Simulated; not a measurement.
# Si2Ni2O8, r2SCAN: a self-consistent calculation at fixed positions

Program: an electronic-structure code (development build), plane waves with its own PAW datasets. The cell is a known structure type with other elements put in, at an estimated volume. It was generated, and needn't be a real material.

## Input

Lengths are in Å, energies in eV and positions fractional. Keys for the starting density, mixing and convergence are left out.

```yaml
crystal:
  lattice:
    - [-3.1969631, 3.1969631, 2.89507449]
    - [3.1969631, -3.1969631, 2.89507449]
    - [3.1969631, 3.1969631, -2.89507449]
  atoms:
    - { symbol: Si, position: [0.375, 0.625, 0.75] }
    - { symbol: Si, position: [0.625, 0.375, 0.25] }
    - { symbol: Ni, position: [0.875, 0.125, 0.75] }
    - { symbol: Ni, position: [0.125, 0.875, 0.25] }
    - { symbol: O, position: [0.2618, 0.1961, 0.0657] }
    - { symbol: O, position: [0.1961, 0.6304, 0.9343] }
    - { symbol: O, position: [0.6304, 0.1961, 0.4343] }
    - { symbol: O, position: [0.1961, 0.2618, 0.5657] }
    - { symbol: O, position: [0.7382, 0.8039, 0.9343] }
    - { symbol: O, position: [0.8039, 0.7382, 0.4343] }
    - { symbol: O, position: [0.3696, 0.8039, 0.5657] }
    - { symbol: O, position: [0.8039, 0.3696, 0.0657] }
kpoints:
  mp_grid: { grid: [4, 4, 4], shift: [0.5, 0.5, 0.5] }
magnetization:
  spin_polarized: false
scf:
  occupations: { method: gaussian, width: 0.1607 }
  lower_state_search: "off"
hamiltonian:
  pseudopotentials: { kind: paw }
  xc: r2scan
basis:
  ecutwfc: 500
```

## Result

- Free energy: -17510.6739 eV per cell, -1459.2228 eV per atom (its zero depends on the PAW datasets)
- Energy extrapolated to zero smearing: -17510.6216 eV per cell
- Valence electrons: 92
- k-points at the start of the run: 11
- Spin: not polarised

Electrons near each atom are the smooth valence density's integral over a sphere (radii in Å: Si 1.40, Ni 1.38, O 0.95). The spheres may overlap, only waves up to 11 Å⁻¹ are summed, and the values aren't ionic charges.

| Atom | Electrons |
|---|---|
| Si 1 | 8.33 |
| Si 2 | 8.33 |
| Ni 3 | 17.44 |
| Ni 4 | 17.44 |
| O 5 | 5.79 |
| O 6 | 5.79 |
| O 7 | 5.79 |
| O 8 | 5.79 |
| O 9 | 5.79 |
| O 10 | 5.79 |
| O 11 | 5.79 |
| O 12 | 5.79 |

Long-wave Fourier components of the smooth valence density, as its integral over the cell times exp(-iG·r), in electrons:

| h k l | d, Å | Re | Im |
|---|---|---|---|
| 1 0 0 | 4.292 | 17.8 | 0.00 |
| 0 1 0 | 4.292 | 17.8 | 0.00 |
| 0 1 -1 | 4.292 | -17.8 | 0.00 |
| 1 0 -1 | 4.292 | 17.8 | 0.00 |
| 1 -1 1 | 3.197 | -35.4 | 0.00 |
| 1 -1 -1 | 3.197 | 35.4 | 0.00 |
| 0 1 -2 | 2.564 | -6.93 | 0.00 |
| 1 0 1 | 2.564 | -6.93 | 0.00 |
| 0 1 1 | 2.564 | 6.93 | 0.00 |
| 1 0 -2 | 2.564 | -6.93 | 0.00 |
| 1 -2 0 | 2.564 | -6.93 | 0.00 |
| 1 -2 1 | 2.564 | -6.93 | 0.00 |
| 2 -1 0 | 2.564 | -6.93 | 0.00 |
| 2 -1 -1 | 2.564 | 6.93 | 0.00 |

This state isn't known to be the ground state.
